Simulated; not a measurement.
# Tm3CuMn3Ga2, PBE: a self-consistent calculation at fixed positions

Program: an electronic-structure code (development build), plane waves with its own PAW datasets. The cell is a known structure type with other elements put in, at an estimated volume. It was generated, and needn't be a real material.

## Input

Lengths are in Å, energies in eV and positions fractional. Keys for the starting density, mixing and convergence are left out.

```yaml
crystal:
  lattice:
    - [3.439166, 5.956806, 0.0]
    - [-3.439166, 5.956806, 0.0]
    - [0.0, 0.0, 4.19103]
  atoms:
    - { symbol: Tm, position: [0.568, 0.432, 0.5] }
    - { symbol: Tm, position: [0.432, 0.0, 0.5] }
    - { symbol: Tm, position: [0.0, 0.568, 0.5] }
    - { symbol: Cu, position: [0.0, 0.0, 0.5] }
    - { symbol: Mn, position: [0.242, 0.758, 0.0] }
    - { symbol: Mn, position: [0.758, 0.0, 0.0] }
    - { symbol: Mn, position: [0.0, 0.242, 0.0] }
    - { symbol: Ga, position: [0.3333, 0.3334, 0.0] }
    - { symbol: Ga, position: [0.6667, 0.6666, 0.0] }
kpoints:
  mp_grid: { grid: [3, 3, 4], shift: [0.0, 0.0, 0.0] }
magnetization:
  spin_polarized: false
scf:
  occupations: { method: fermi_dirac, width: 0.0515 }
  lower_state_search: "off"
hamiltonian:
  pseudopotentials: { kind: paw }
  xc: pbe
basis:
  ecutwfc: 420
```

## Result

- Free energy: -64619.2752 eV per cell, -7179.9195 eV per atom (its zero depends on the PAW datasets)
- Energy extrapolated to zero smearing: -64619.0649 eV per cell
- Valence electrons: 159
- k-points at the start of the run: 12
- Spin: not polarised

Electrons near each atom are the smooth valence density's integral over a sphere (radii in Å: Tm 1.40, Cu 1.40, Mn 1.40, Ga 1.40). The spheres may overlap, only waves up to 11 Å⁻¹ are summed, and the values aren't ionic charges.

| Atom | Electrons |
|---|---|
| Tm 1 | 20.88 |
| Tm 2 | 20.88 |
| Tm 3 | 20.88 |
| Cu 4 | 18.42 |
| Mn 5 | 14.28 |
| Mn 6 | 14.28 |
| Mn 7 | 14.28 |
| Ga 8 | 12.21 |
| Ga 9 | 12.21 |

Long-wave Fourier components of the smooth valence density, as its integral over the cell times exp(-iG·r), in electrons:

| h k l | d, Å | Re | Im |
|---|---|---|---|
| 0 1 0 | 5.957 | 4.04 | 0.00 |
| 1 0 0 | 5.957 | 4.05 | 0.00 |
| 1 1 0 | 5.957 | 4.05 | 0.00 |
| 0 0 1 | 4.191 | -13.7 | 0.00 |
| 1 2 0 | 3.439 | 5.11 | -5.47 |
| 1 -1 0 | 3.439 | 5.11 | -5.47 |
| 2 1 0 | 3.439 | 5.11 | 5.47 |
| 0 1 1 | 3.428 | 1.03 | 0.00 |
| 0 1 -1 | 3.428 | 1.03 | 0.00 |
| 1 0 1 | 3.428 | 1.04 | 0.00 |
| 1 0 -1 | 3.428 | 1.04 | 0.00 |
| 1 1 1 | 3.428 | 1.04 | 0.00 |
| 1 1 -1 | 3.428 | 1.04 | 0.00 |
| 0 2 0 | 2.978 | 31.5 | 0.00 |

This state isn't known to be the ground state.
